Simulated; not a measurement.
# Sc4W2Ga4, a composed functional +U: a self-consistent calculation at fixed positions

Program: an electronic-structure code (development build), plane waves with its own PAW datasets. The cell is a crystal's, with a point defect. It was generated, and needn't be a real material.

## Input

Lengths are in Å, energies in eV and positions fractional. Keys for the starting density, mixing and convergence are left out.

```yaml
crystal:
  lattice:
    - [6.964323, -0.026226, 0.087584]
    - [-0.026226, 7.327002, -0.023858]
    - [0.047925, -0.013055, 3.831456]
  atoms:
    - { symbol: Sc, position: [0.203747, 0.665812, 0.490557] }
    - { symbol: Sc, position: [0.320268, 0.183798, 0.536192] }
    - { symbol: Sc, position: [0.849989, 0.341307, 0.472108] }
    - { symbol: W, position: [0.671526, 0.835433, 0.49637] }
    - { symbol: Ga, position: [0.387876, 0.876677, 0.986044] }
    - { symbol: Ga, position: [0.116849, 0.413584, 0.910471] }
    - { symbol: Ga, position: [0.654441, 0.125723, 0.048328] }
    - { symbol: Ga, position: [0.858421, 0.640593, 0.994705] }
    - { symbol: W, position: [0.039986, 0.989269, 0.042808] }
    - { symbol: Sc, position: [0.506774, 0.509186, 0.993838] }
kpoints:
  mp_grid: { grid: [3, 3, 5], shift: [0.0, 0.5, 0.0] }
magnetization:
  spin_polarized: false
scf:
  occupations: { method: fermi_dirac, width: 0.0164 }
  lower_state_search: "off"
hamiltonian:
  pseudopotentials: { kind: paw }
  xc: { exchange: r2scan, correlation: pbesol }
  hubbard:
    projectors: all-electron-ortho-atomic
    sites: [{ species: Sc, l: d, u_eff: 2.87 }]
basis:
  ecutwfc: 500
```

## Result

- Free energy: -44568.9293 eV per cell, -4456.8929 eV per atom (its zero depends on the PAW datasets)
- Energy extrapolated to zero smearing: -44568.9256 eV per cell
- Valence electrons: 124
- k-points at the start of the run: 23
- Spin: not polarised

Electrons near each atom are the smooth valence density's integral over a sphere (radii in Å: Sc 1.40, W 1.40, Ga 1.40). The spheres may overlap, only waves up to 11 Å⁻¹ are summed, and the values aren't ionic charges.

| Atom | Electrons |
|---|---|
| Sc 1 | 9.47 |
| Sc 2 | 9.38 |
| Sc 3 | 9.42 |
| W 4 | 12.07 |
| Ga 5 | 12.49 |
| Ga 6 | 12.54 |
| Ga 7 | 12.27 |
| Ga 8 | 12.42 |
| W 9 | 12.06 |
| Sc 10 | 9.44 |

Eigenvalues of the Hubbard occupation matrices (for one spin):

- Sc 1 3d: 0.12 0.14 0.15 0.19 0.26
- Sc 2 3d: 0.12 0.14 0.15 0.17 0.24
- Sc 3 3d: 0.10 0.12 0.16 0.20 0.26
- Sc 10 3d: 0.08 0.09 0.17 0.20 0.26

Long-wave Fourier components of the smooth valence density, as its integral over the cell times exp(-iG·r), in electrons:

| h k l | d, Å | Re | Im |
|---|---|---|---|
| 0 1 0 | 7.327 | 1.93 | 6.39 |
| 1 0 0 | 6.963 | 1.37 | 1.38 |
| 1 -1 0 | 5.065 | -9.96 | 4.68 |
| 1 1 0 | 5.029 | -12.3 | -2.14 |
| 0 0 1 | 3.830 | 24.0 | 1.25 |
| 0 2 0 | 3.663 | 3.27 | 2.04 |
| 2 0 0 | 3.481 | -5.78 | -3.34 |
| 0 1 -1 | 3.404 | 0.66 | 10.3 |
| 1 0 1 | 3.392 | 9.25 | 2.87 |
| 0 1 1 | 3.385 | 2.31 | -4.17 |
| 1 0 -1 | 3.321 | -6.48 | 0.26 |
| 1 -2 0 | 3.252 | -2.08 | -5.89 |
| 1 2 0 | 3.232 | 10.6 | -3.64 |
| 2 -1 0 | 3.153 | 5.46 | -2.70 |

This state isn't known to be the ground state.
